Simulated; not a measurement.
# IrC, PBE: a self-consistent calculation at fixed positions

Program: an electronic-structure code (development build), plane waves with its own PAW datasets. The cell is a known structure type with other elements put in, then strained and with its atoms displaced. It was generated, and needn't be a real material.

## Input

Lengths are in Å, energies in eV and positions fractional. Keys for the starting density, mixing and convergence are left out.

```yaml
crystal:
  lattice:
    - [3.280304, -0.031178, 0.009641]
    - [-0.031178, 3.337718, 0.010559]
    - [0.009641, 0.010559, 3.389286]
  atoms:
    - { symbol: Ir, position: [0.995973, 0.022245, 0.999739] }
    - { symbol: C, position: [0.522499, 0.497741, 0.48969] }
kpoints:
  mp_grid: { grid: [6, 5, 5], shift: [0.5, 0.5, 0.0] }
magnetization:
  spin_polarized: false
scf:
  occupations: { method: fermi_dirac }
  lower_state_search: "off"
hamiltonian:
  pseudopotentials: { kind: paw }
  xc: pbe
basis:
  ecutwfc: 420
```

## Result

- Free energy: -12178.8089 eV per cell, -6089.4045 eV per atom (its zero depends on the PAW datasets)
- Energy extrapolated to zero smearing: -12178.7645 eV per cell
- Valence electrons: 21
- k-points at the start of the run: 75
- Spin: not polarised

Electrons near each atom are the smooth valence density's integral over a sphere (radii in Å: Ir 1.40, C 1.06). The spheres may overlap, only waves up to 11 Å⁻¹ are summed, and the values aren't ionic charges.

| Atom | Electrons |
|---|---|
| Ir 1 | 15.22 |
| C 2 | 2.95 |

Long-wave Fourier components of the smooth valence density, as its integral over the cell times exp(-iG·r), in electrons:

| h k l | d, Å | Re | Im |
|---|---|---|---|
| 0 0 1 | 3.389 | 8.51 | -0.14 |
| 0 1 0 | 3.337 | 8.30 | -1.55 |
| 1 0 0 | 3.280 | 8.31 | 0.61 |
| 0 1 1 | 2.385 | 8.93 | -0.94 |
| 0 1 -1 | 2.370 | 8.84 | -1.13 |
| 1 0 1 | 2.364 | 8.89 | 0.10 |
| 1 -1 0 | 2.362 | 8.76 | 1.02 |
| 1 0 -1 | 2.350 | 8.79 | -0.10 |
| 1 1 0 | 2.317 | 8.57 | -1.00 |
| 1 -1 -1 | 1.938 | 4.46 | 1.06 |
| 1 -1 1 | 1.937 | 4.44 | 0.97 |
| 1 1 1 | 1.921 | 4.42 | -0.54 |
| 1 1 -1 | 1.905 | 4.38 | -0.45 |
| 0 0 2 | 1.695 | 4.66 | 0.09 |

This state isn't known to be the ground state.
